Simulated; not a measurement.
# TbRhIn5, PBE +U: a self-consistent calculation at fixed positions

Program: an electronic-structure code (development build), plane waves with its own PAW datasets. The cell matches entry 4332287 of the Crystallography Open Database, at 0.969 times its volume per atom.

## Input

Lengths are in Å, energies in eV and positions fractional. Keys for the starting density, mixing and convergence are left out.

```yaml
crystal:
  lattice:
    - [4.55144874, 0.0, 0.0]
    - [0.0, 4.55144874, 0.0]
    - [0.0, 0.0, 7.35850529]
  atoms:
    - { symbol: Tb, position: [0.0, 0.0, 0.0], spin: 6.0 }
    - { symbol: Rh, position: [0.0, 0.0, 0.5], spin: 1.0 }
    - { symbol: In, position: [0.5, 0.5, 0.0] }
    - { symbol: In, position: [0.0, 0.5, 0.3019] }
    - { symbol: In, position: [0.5, 0.0, 0.3019] }
    - { symbol: In, position: [0.0, 0.5, 0.6981] }
    - { symbol: In, position: [0.5, 0.0, 0.6981] }
kpoints:
  mp_grid: { grid: [4, 4, 3], shift: [0.0, 0.0, 0.0] }
magnetization:
  spin_polarized: true
scf:
  occupations: { method: fermi_dirac, width: 0.0382 }
hamiltonian:
  pseudopotentials: { kind: paw }
  xc: pbe
  hubbard:
    projectors: all-electron-ortho-atomic
    sites:
      - { species: Rh, l: d, u: 2.59, j: 0.91 }
      - { species: Tb, l: f, u: 6.4, j: 0.68 }
basis:
  ecutwfc: 420
```

## Result

- Free energy: -44337.0967 eV per cell, -6333.8710 eV per atom (its zero depends on the PAW datasets)
- Energy extrapolated to zero smearing: -44337.0910 eV per cell
- Valence electrons: 101
- k-points at the start of the run: 12
- Spin: collinear
- Total spin moment of the cell: about 6.1 μB

Electrons near each atom are the smooth valence density's integral over a sphere (radii in Å: Tb 1.40, Rh 1.40, In 1.40). The spheres may overlap, only waves up to 11 Å⁻¹ are summed, and the values aren't ionic charges. The spin moments are the program's own, from other spheres that don't overlap.

| Atom | Electrons | Spin moment, μB |
|---|---|---|
| Tb 1 | 16.81 | 6.09 |
| Rh 2 | 16.49 | -0.01 |
| In 3 | 11.55 | -0.02 |
| In 4 | 11.59 | -0.01 |
| In 5 | 11.59 | -0.01 |
| In 6 | 11.59 | -0.01 |
| In 7 | 11.59 | -0.01 |

Long-wave Fourier components of the smooth valence density, as the integral over the cell of the density times exp(-iG·r), in electrons:

| h k l | d, Å | Re | Im |
|---|---|---|---|
| 0 0 1 | 7.359 | -1.85 | 0.00 |
| 0 1 0 | 4.551 | 18.7 | 0.00 |
| 1 0 0 | 4.551 | 18.7 | 0.00 |
| 0 1 1 | 3.871 | -8.44 | 0.00 |
| 0 1 -1 | 3.871 | -8.44 | 0.00 |
| 1 0 1 | 3.871 | -8.44 | 0.00 |
| 1 0 -1 | 3.871 | -8.44 | 0.00 |
| 0 0 2 | 3.679 | 6.46 | 0.00 |
| 1 1 0 | 3.218 | -0.62 | 0.00 |
| 1 -1 0 | 3.218 | -0.62 | 0.00 |
| 1 1 1 | 2.949 | 17.6 | 0.00 |
| 1 1 -1 | 2.949 | 17.6 | 0.00 |
| 1 -1 1 | 2.949 | 17.6 | 0.00 |
| 1 -1 -1 | 2.949 | 17.6 | 0.00 |

This state isn't known to be the ground state. An open f shell has many self-consistent states, and a run often ends in a higher one.
